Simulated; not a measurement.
# Zn2Au2, PBE: a self-consistent calculation at fixed positions

Program: an electronic-structure code (development build), plane waves with its own PAW datasets. The cell is a known structure type with other elements put in, at an estimated volume. It was generated, and needn't be a real material.

## Input

Lengths are in Å, energies in eV and positions fractional. Keys for the starting density, mixing and convergence are left out.

```yaml
crystal:
  lattice:
    - [4.330581, 0.0, 0.0]
    - [0.0, 4.330581, 0.0]
    - [0.0, 0.0, 3.534177]
  atoms:
    - { symbol: Zn, position: [0.0, 0.5, 0.5] }
    - { symbol: Zn, position: [0.5, 0.0, 0.5] }
    - { symbol: Au, position: [0.0, 0.0, 0.0] }
    - { symbol: Au, position: [0.5, 0.5, 0.0] }
kpoints:
  mp_grid: { grid: [4, 4, 5], shift: [0.5, 0.5, 0.5] }
magnetization:
  spin_polarized: false
scf:
  occupations: { method: fermi_dirac, width: 0.0439 }
  lower_state_search: "off"
hamiltonian:
  pseudopotentials: { kind: paw }
  xc: pbe
basis:
  ecutwfc: 420
```

## Result

- Free energy: -32937.4402 eV per cell, -8234.3600 eV per atom (its zero depends on the PAW datasets)
- Energy extrapolated to zero smearing: -32937.4308 eV per cell
- Valence electrons: 62
- k-points at the start of the run: 9
- Spin: not polarised

Electrons near each atom are the smooth valence density's integral over a sphere (radii in Å: Zn 1.40, Au 1.40). The spheres may overlap, only waves up to 11 Å⁻¹ are summed, and the values aren't ionic charges.

| Atom | Electrons |
|---|---|
| Zn 1 | 11.18 |
| Zn 2 | 11.18 |
| Au 3 | 17.80 |
| Au 4 | 17.80 |

Long-wave Fourier components of the smooth valence density, as its integral over the cell times exp(-iG·r), in electrons:

| h k l | d, Å | Re | Im |
|---|---|---|---|
| 0 0 1 | 3.534 | 8.30 | 0.00 |
| 1 1 0 | 3.062 | 6.84 | 0.00 |
| 1 -1 0 | 3.062 | 6.84 | 0.00 |
| 1 1 1 | 2.314 | 31.8 | 0.00 |
| 1 1 -1 | 2.314 | 31.8 | 0.00 |
| 1 -1 1 | 2.314 | 31.8 | 0.00 |
| 1 -1 -1 | 2.314 | 31.8 | 0.00 |
| 0 2 0 | 2.165 | 29.5 | 0.00 |
| 2 0 0 | 2.165 | 29.5 | 0.00 |
| 0 2 1 | 1.846 | 0.24 | 0.00 |
| 0 2 -1 | 1.846 | 0.24 | 0.00 |
| 2 0 1 | 1.846 | 0.24 | 0.00 |
| 2 0 -1 | 1.846 | 0.24 | 0.00 |
| 0 0 2 | 1.767 | 22.6 | 0.00 |

This state isn't known to be the ground state.
